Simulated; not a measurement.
# TlLa3B, r2SCAN with spin-orbit coupling: a self-consistent calculation at fixed positions

Program: an electronic-structure code (development build), plane waves with its own PAW datasets. The cell is a known structure type with other elements put in, then strained and with its atoms displaced. It was generated, and needn't be a real material.

## Input

Lengths are in Å, energies in eV and positions fractional. Keys for the starting density, mixing and convergence are left out.

```yaml
crystal:
  lattice:
    - [5.015343, -0.009903, -0.003279]
    - [-0.009903, 5.032283, -0.044281]
    - [-0.003279, -0.044281, 5.021516]
  atoms:
    - { symbol: Tl, position: [0.962429, 0.978171, 0.995542] }
    - { symbol: La, position: [0.984282, 0.524364, 0.513215] }
    - { symbol: La, position: [0.496692, 0.02061, 0.465586] }
    - { symbol: La, position: [0.481745, 0.530321, 0.007991] }
    - { symbol: B, position: [0.508585, 0.477101, 0.48749] }
kpoints:
  mp_grid: { grid: [4, 4, 4], shift: [0.0, 0.5, 0.5] }
magnetization:
  noncollinear: true
  spin_orbit: true
scf:
  occupations: { method: fermi_dirac }
hamiltonian:
  pseudopotentials: { kind: paw_fr }
  xc: r2scan
basis:
  ecutwfc: 500
```

## Result

- Free energy: -30334.6049 eV per cell, -6066.9210 eV per atom (its zero depends on the PAW datasets)
- Energy extrapolated to zero smearing: -30334.5519 eV per cell
- Valence electrons: 49
- k-points at the start of the run: 32
- Spin: spinor wavefunctions, with every site's spin moment under 0.01 μB

Electrons near each atom are the smooth valence density's integral over a sphere (radii in Å: Tl 1.40, La 1.40, B 1.15). The spheres may overlap, only waves up to 11 Å⁻¹ are summed, and the values aren't ionic charges.

| Atom | Electrons |
|---|---|
| Tl 1 | 11.47 |
| La 2 | 8.40 |
| La 3 | 8.43 |
| La 4 | 8.40 |
| B 5 | 3.05 |

Long-wave Fourier components of the smooth valence density, as its integral over the cell times exp(-iG·r), in electrons:

| h k l | d, Å | Re | Im |
|---|---|---|---|
| 0 1 0 | 5.032 | 0.54 | 2.57 |
| 0 0 1 | 5.021 | 0.63 | -1.26 |
| 1 0 0 | 5.015 | 0.18 | 2.31 |
| 0 1 -1 | 3.586 | 5.35 | 3.18 |
| 1 -1 0 | 3.559 | 4.94 | -0.13 |
| 1 0 -1 | 3.551 | 4.87 | -1.36 |
| 1 0 1 | 3.546 | 4.59 | 2.97 |
| 1 1 0 | 3.545 | 4.45 | 3.62 |
| 0 1 1 | 3.523 | 4.86 | 1.41 |
| 1 -1 1 | 2.920 | 16.2 | 4.01 |
| 1 1 -1 | 2.914 | 16.0 | 1.05 |
| 1 -1 -1 | 2.888 | 15.9 | 3.20 |
| 1 1 1 | 2.878 | 15.7 | 1.73 |
| 0 2 0 | 2.516 | 14.3 | -0.71 |

This state isn't known to be the ground state.
